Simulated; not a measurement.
# Li6Te3, a composed functional: a self-consistent calculation at fixed positions

Program: an electronic-structure code (development build), plane waves with its own PAW datasets. The cell is a slab in vacuum. It was generated, and needn't be a real material.

## Input

Lengths are in Å, energies in eV and positions fractional. Keys for the starting density, mixing and convergence are left out.

```yaml
crystal:
  lattice:
    - [4.54382, 0.0, 0.0]
    - [-2.430277, -4.053419, 0.0]
    - [0.0, 0.0, 26.61078916]
  atoms:
    - { symbol: Li, position: [0.529646, 0.481617, 0.38693795] }
    - { symbol: Li, position: [0.779528, 0.109606, 0.53055995] }
    - { symbol: Li, position: [0.102175, 0.72251, 0.68058069] }
    - { symbol: Li, position: [0.859654, 0.184306, 0.31941931] }
    - { symbol: Li, position: [0.141773, 0.792669, 0.45888867] }
    - { symbol: Li, position: [0.504381, 0.440608, 0.61136265] }
    - { symbol: Te, position: [0.199001, 0.856021, 0.35574357] }
    - { symbol: Te, position: [0.486052, 0.421589, 0.50469203] }
    - { symbol: Te, position: [0.763407, 0.067106, 0.6479233] }
kpoints:
  mp_grid: { grid: [5, 5, 1], shift: [0.0, 0.5, 0.0] }
magnetization:
  spin_polarized: false
scf:
  occupations: { method: cold, width: 0.0134 }
  lower_state_search: "off"
hamiltonian:
  pseudopotentials: { kind: paw }
  xc: { exchange: { pbe: 0.53, rpbe: 0.47 }, correlation: pbe }
efield:
  axis: 3
  dipole_correction: true
  amplitude: 0.09
basis:
  ecutwfc: 420
```

## Result

- Free energy: -22191.0750 eV per cell, -2465.6750 eV per atom (its zero depends on the PAW datasets)
- Energy extrapolated to zero smearing: -22191.0750 eV per cell
- Valence electrons: 66
- k-points at the start of the run: 13
- Spin: not polarised

Electrons near each atom are the smooth valence density's integral over a sphere (radii in Å: Li 1.40, Te 1.40). The spheres may overlap, only waves up to 11 Å⁻¹ are summed, and the values aren't ionic charges.

| Atom | Electrons |
|---|---|
| Li 1 | 2.60 |
| Li 2 | 2.65 |
| Li 3 | 2.52 |
| Li 4 | 2.49 |
| Li 5 | 2.58 |
| Li 6 | 2.60 |
| Te 7 | 14.23 |
| Te 8 | 14.23 |
| Te 9 | 14.21 |

Long-wave Fourier components of the smooth valence density, as its integral over the cell times exp(-iG·r), in electrons:

| h k l | d, Å | Re | Im |
|---|---|---|---|
| 0 0 1 | 26.611 | -48.0 | 0.49 |
| 0 0 2 | 13.305 | 9.82 | -0.40 |
| 0 0 3 | 8.870 | 16.7 | 0.01 |
| 0 0 4 | 6.653 | -13.1 | -0.22 |
| 0 0 5 | 5.322 | -11.5 | 1.50 |
| 0 0 6 | 4.435 | 32.7 | -3.18 |
| 0 1 0 | 4.053 | 6.31 | -1.31 |
| 1 -1 0 | 4.029 | -0.31 | -4.27 |
| 0 1 1 | 4.007 | 9.07 | 4.59 |
| 0 1 -1 | 4.007 | -8.72 | 1.02 |
| 1 -1 1 | 3.984 | -18.4 | 6.62 |
| 1 -1 -1 | 3.984 | 9.97 | 2.98 |
| 1 0 0 | 3.897 | -6.42 | 0.77 |
| 0 1 2 | 3.877 | -26.3 | -8.14 |

This state isn't known to be the ground state.
